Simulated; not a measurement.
# Sn2Rh6Fe2F6, RPBE: a self-consistent calculation at fixed positions

Program: an electronic-structure code (development build), plane waves with its own PAW datasets. The cell is a stack of two films. It was generated, and needn't be a real material.

## Input

Lengths are in Å, energies in eV and positions fractional. Keys for the starting density, mixing and convergence are left out.

```yaml
crystal:
  lattice:
    - [5.280003, -0.085654, 0.015736]
    - [-0.081248, 4.939444, 0.041878]
    - [0.028343, 0.079522, 9.024635]
  atoms:
    - { symbol: Sn, position: [0.596979, 0.679913, 0.208149] }
    - { symbol: Sn, position: [0.097134, 0.149969, 0.478937] }
    - { symbol: Rh, position: [0.096618, 0.897562, 0.19967] }
    - { symbol: Rh, position: [0.58041, 0.154834, 0.069336] }
    - { symbol: Rh, position: [0.077478, 0.38764, 0.199036] }
    - { symbol: Rh, position: [0.586506, 0.147245, 0.333851] }
    - { symbol: Rh, position: [0.35818, 0.644321, 0.495007] }
    - { symbol: Rh, position: [0.853401, 0.656618, 0.494262] }
    - { symbol: Fe, position: [0.10332, 0.366869, 0.856801] }
    - { symbol: Fe, position: [0.61205, 0.890208, 0.841771] }
    - { symbol: F, position: [0.39633, 0.57449, 0.918594] }
    - { symbol: F, position: [0.277978, 0.059942, 0.79074] }
    - { symbol: F, position: [0.14129, 0.544533, 0.677209] }
    - { symbol: F, position: [0.802559, 0.205803, 0.788513] }
    - { symbol: F, position: [0.922164, 0.703715, 0.911497] }
    - { symbol: F, position: [0.652715, 0.724602, 0.665263] }
kpoints:
  mp_grid: { grid: [4, 4, 2], shift: [0.5, 0.0, 0.0] }
magnetization:
  spin_polarized: false
scf:
  occupations: { method: fermi_dirac }
  lower_state_search: "off"
hamiltonian:
  pseudopotentials: { kind: paw }
  xc: rpbe
basis:
  ecutwfc: 420
```

## Result

- Free energy: -64352.3908 eV per cell, -4022.0244 eV per atom (its zero depends on the PAW datasets)
- Energy extrapolated to zero smearing: -64352.0320 eV per cell
- Valence electrons: 204
- k-points at the start of the run: 16
- Spin: not polarised

Electrons near each atom are the smooth valence density's integral over a sphere (radii in Å: Sn 1.40, Rh 1.40, Fe 1.40, F 0.96). The spheres may overlap, only waves up to 11 Å⁻¹ are summed, and the values aren't ionic charges.

| Atom | Electrons |
|---|---|
| Sn 1 | 12.33 |
| Sn 2 | 12.23 |
| Rh 3 | 16.17 |
| Rh 4 | 16.17 |
| Rh 5 | 16.16 |
| Rh 6 | 16.21 |
| Rh 7 | 16.21 |
| Rh 8 | 16.34 |
| Fe 9 | 16.35 |
| Fe 10 | 16.27 |
| F 11 | 6.72 |
| F 12 | 6.70 |
| F 13 | 6.77 |
| F 14 | 6.75 |
| F 15 | 6.69 |
| F 16 | 6.81 |

Long-wave Fourier components of the smooth valence density, as its integral over the cell times exp(-iG·r), in electrons:

| h k l | d, Å | Re | Im |
|---|---|---|---|
| 0 0 1 | 9.024 | 1.43 | -9.70 |
| 1 0 0 | 5.278 | 1.69 | -0.56 |
| 0 1 0 | 4.937 | -3.18 | 7.40 |
| 1 0 1 | 4.569 | -6.42 | 5.64 |
| 1 0 -1 | 4.543 | -6.63 | 1.74 |
| 0 0 2 | 4.512 | -12.0 | 16.7 |
| 0 1 1 | 4.363 | 1.62 | -23.4 |
| 0 1 -1 | 4.300 | 18.6 | -7.94 |
| 1 -1 0 | 3.666 | -7.55 | 25.4 |
| 1 1 0 | 3.548 | -29.8 | 3.32 |
| 1 0 2 | 3.441 | -7.48 | -5.40 |
| 1 0 -2 | 3.418 | -1.56 | 4.75 |
| 1 -1 -1 | 3.406 | 11.3 | 3.92 |
| 1 -1 1 | 3.386 | -35.0 | 7.44 |

This state isn't known to be the ground state.
